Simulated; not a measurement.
# O8La4AuLi, PBE: a self-consistent calculation at fixed positions

Program: an electronic-structure code (development build), plane waves with its own PAW datasets. The cell matches entry 1510248 of the Crystallography Open Database, at 1.022 times its volume per atom.

## Input

Lengths are in Å, energies in eV and positions fractional. Keys for the starting density, mixing and convergence are left out.

```yaml
crystal:
  lattice:
    - [-5.810117, 0.0, 0.0]
    - [0.0, -5.803973, 0.0]
    - [0.0, 2.901986, 6.27847]
  atoms:
    - { symbol: O, position: [0.747, 0.7532, 0.0] }
    - { symbol: O, position: [0.253, 0.2468, 0.0] }
    - { symbol: O, position: [0.747, 0.2468, 0.0] }
    - { symbol: O, position: [0.253, 0.7532, 0.0] }
    - { symbol: La, position: [0.0, 0.14907, 0.29814] }
    - { symbol: La, position: [0.0, 0.85093, 0.70186] }
    - { symbol: La, position: [0.5, 0.35036, 0.70072] }
    - { symbol: La, position: [0.5, 0.64964, 0.29928] }
    - { symbol: Au, position: [0.5, 0.0, 0.0] }
    - { symbol: O, position: [0.7508, 0.0, 0.5] }
    - { symbol: O, position: [0.2492, 0.5, 0.5] }
    - { symbol: O, position: [0.2492, 0.0, 0.5] }
    - { symbol: O, position: [0.7508, 0.5, 0.5] }
    - { symbol: Li, position: [0.0, 0.5, 0.0] }
kpoints:
  mp_grid: { grid: [3, 4, 3], shift: [0.0, 0.0, 0.0] }
magnetization:
  spin_polarized: false
scf:
  occupations: { method: fermi_dirac }
  lower_state_search: "off"
hamiltonian:
  pseudopotentials: { kind: paw }
  xc: pbe
basis:
  ecutwfc: 420
```

## Result

- Free energy: -42912.4239 eV per cell, -3065.1731 eV per atom (its zero depends on the PAW datasets)
- Energy extrapolated to zero smearing: -42912.4239 eV per cell
- Valence electrons: 114
- k-points at the start of the run: 14
- Spin: not polarised

Electrons near each atom are the smooth valence density's integral over a sphere (radii in Å: O 0.95, La 1.40, Au 1.40, Li 1.40). The spheres may overlap, only waves up to 11 Å⁻¹ are summed, and the values aren't ionic charges.

| Atom | Electrons |
|---|---|
| O 1 | 5.63 |
| O 2 | 5.63 |
| O 3 | 5.63 |
| O 4 | 5.63 |
| La 5 | 8.25 |
| La 6 | 8.25 |
| La 7 | 8.24 |
| La 8 | 8.24 |
| Au 9 | 18.19 |
| O 10 | 5.69 |
| O 11 | 5.69 |
| O 12 | 5.69 |
| O 13 | 5.69 |
| Li 14 | 3.03 |

Long-wave Fourier components of the smooth valence density, as its integral over the cell times exp(-iG·r), in electrons:

| h k l | d, Å | Re | Im |
|---|---|---|---|
| 0 0 1 | 6.279 | 8.87 | 0.00 |
| 1 0 0 | 5.810 | -14.2 | 0.00 |
| 0 1 0 | 5.268 | 14.0 | 0.00 |
| 0 1 -1 | 5.268 | 14.0 | 0.00 |
| 1 0 1 | 4.264 | -12.8 | 0.00 |
| 1 0 -1 | 4.264 | -12.8 | 0.00 |
| 1 1 0 | 3.903 | -2.13 | 0.00 |
| 1 1 -1 | 3.903 | -2.13 | 0.00 |
| 1 -1 0 | 3.903 | -2.13 | 0.00 |
| 1 -1 1 | 3.903 | -2.13 | 0.00 |
| 0 1 1 | 3.395 | 11.1 | 0.00 |
| 0 1 -2 | 3.395 | 11.1 | 0.00 |
| 0 0 2 | 3.139 | 37.0 | 0.00 |
| 1 1 1 | 2.931 | -28.0 | 0.00 |

This state isn't known to be the ground state.
